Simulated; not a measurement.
# Os2Cd2Sb2O2, r2SCAN: a self-consistent calculation at fixed positions

Program: an electronic-structure code (development build), plane waves with its own PAW datasets. The cell is a known structure type with other elements put in, at an estimated volume. It was generated, and needn't be a real material.

## Input

Lengths are in Å, energies in eV and positions fractional. Keys for the starting density, mixing and convergence are left out.

```yaml
crystal:
  lattice:
    - [4.09715616, 0.0, 0.0]
    - [0.0, 4.09715616, 0.0]
    - [0.0, 0.0, 8.71468798]
  atoms:
    - { symbol: Os, position: [0.25, 0.25, 0.35865] }
    - { symbol: Os, position: [0.75, 0.75, 0.64135] }
    - { symbol: Cd, position: [0.25, 0.75, 0.0] }
    - { symbol: Cd, position: [0.75, 0.25, 0.0] }
    - { symbol: Sb, position: [0.25, 0.25, 0.81486] }
    - { symbol: Sb, position: [0.75, 0.75, 0.18514] }
    - { symbol: O, position: [0.25, 0.75, 0.5] }
    - { symbol: O, position: [0.75, 0.25, 0.5] }
kpoints:
  mp_grid: { grid: [5, 5, 2], shift: [0.5, 0.5, 0.5] }
magnetization:
  spin_polarized: false
scf:
  occupations: { method: cold, width: 0.0839 }
  lower_state_search: "off"
hamiltonian:
  pseudopotentials: { kind: paw }
  xc: r2scan
basis:
  ecutwfc: 500
```

## Result

- Free energy: -53451.9490 eV per cell, -6681.4936 eV per atom (its zero depends on the PAW datasets)
- Energy extrapolated to zero smearing: -53451.9484 eV per cell
- Valence electrons: 114
- k-points at the start of the run: 6
- Spin: not polarised

Electrons near each atom are the smooth valence density's integral over a sphere (radii in Å: Os 1.40, Cd 1.40, Sb 1.40, O 0.95). The spheres may overlap, only waves up to 11 Å⁻¹ are summed, and the values aren't ionic charges.

| Atom | Electrons |
|---|---|
| Os 1 | 14.19 |
| Os 2 | 14.19 |
| Cd 3 | 19.20 |
| Cd 4 | 19.20 |
| Sb 5 | 13.34 |
| Sb 6 | 13.34 |
| O 7 | 5.43 |
| O 8 | 5.43 |

Long-wave Fourier components of the smooth valence density, as its integral over the cell times exp(-iG·r), in electrons:

| h k l | d, Å | Re | Im |
|---|---|---|---|
| 0 0 1 | 8.715 | 18.5 | 0.00 |
| 0 0 2 | 4.357 | 22.4 | 0.00 |
| 0 1 1 | 3.708 | 2.20 | 0.00 |
| 0 1 -1 | 3.708 | -2.20 | 0.00 |
| 1 0 1 | 3.708 | 2.20 | 0.00 |
| 1 0 -1 | 3.708 | -2.20 | 0.00 |
| 0 1 2 | 2.985 | 30.4 | 0.00 |
| 0 1 -2 | 2.985 | -30.4 | 0.00 |
| 1 0 2 | 2.985 | 30.4 | 0.00 |
| 1 0 -2 | 2.985 | -30.4 | 0.00 |
| 0 0 3 | 2.905 | 16.9 | 0.00 |
| 1 1 0 | 2.897 | 0.07 | 0.00 |
| 1 -1 0 | 2.897 | -0.07 | 0.00 |
| 1 1 1 | 2.749 | 20.8 | 0.00 |

This state isn't known to be the ground state.
